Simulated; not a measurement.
# TeSn, a composed functional: a self-consistent calculation at fixed positions

Program: an electronic-structure code (development build), plane waves with its own PAW datasets. The cell matches entry 1539753 of the Crystallography Open Database, at 1.015 times its volume per atom.

## Input

Lengths are in Å, energies in eV and positions fractional. Keys for the starting density, mixing and convergence are left out.

```yaml
crystal:
  lattice:
    - [0.0, 3.160201, 3.160201]
    - [3.160201, 0.0, 3.160201]
    - [3.160201, 3.160201, 0.0]
  atoms:
    - { symbol: Te, position: [0.5, 0.5, 0.5] }
    - { symbol: Sn, position: [0.0, 0.0, 0.0] }
kpoints:
  mp_grid: { grid: [5, 5, 5], shift: [0.0, 0.0, 0.0] }
magnetization:
  spin_polarized: false
scf:
  occupations: { method: fermi_dirac }
  lower_state_search: "off"
hamiltonian:
  pseudopotentials: { kind: paw }
  xc: { exchange: r2scan, correlation: pbesol }
basis:
  ecutwfc: 500
```

## Result

- Free energy: -13052.5673 eV per cell, -6526.2836 eV per atom (its zero depends on the PAW datasets)
- Energy extrapolated to zero smearing: -13052.5653 eV per cell
- Valence electrons: 30
- k-points at the start of the run: 10
- Spin: not polarised

Electrons near each atom are the smooth valence density's integral over a sphere (radii in Å: Te 1.40, Sn 1.40). The spheres may overlap, only waves up to 11 Å⁻¹ are summed, and the values aren't ionic charges.

| Atom | Electrons |
|---|---|
| Te 1 | 14.13 |
| Sn 2 | 12.01 |

Long-wave Fourier components of the smooth valence density, as its integral over the cell times exp(-iG·r), in electrons:

| h k l | d, Å | Re | Im |
|---|---|---|---|
| 0 1 0 | 3.649 | -1.57 | 0.00 |
| 1 0 0 | 3.649 | -1.57 | 0.00 |
| 0 0 1 | 3.649 | -1.57 | 0.00 |
| 1 1 1 | 3.649 | -1.57 | 0.00 |
| 0 1 1 | 3.160 | 18.3 | 0.00 |
| 1 0 1 | 3.160 | 18.3 | 0.00 |
| 1 1 0 | 3.160 | 18.3 | 0.00 |
| 0 1 -1 | 2.235 | 12.9 | 0.00 |
| 1 0 -1 | 2.235 | 12.9 | 0.00 |
| 1 2 1 | 2.235 | 12.9 | 0.00 |
| 1 -1 0 | 2.235 | 12.9 | 0.00 |
| 2 1 1 | 2.235 | 12.9 | 0.00 |
| 1 1 2 | 2.235 | 12.9 | 0.00 |
| 0 2 1 | 1.906 | -0.62 | 0.00 |

This state isn't known to be the ground state.
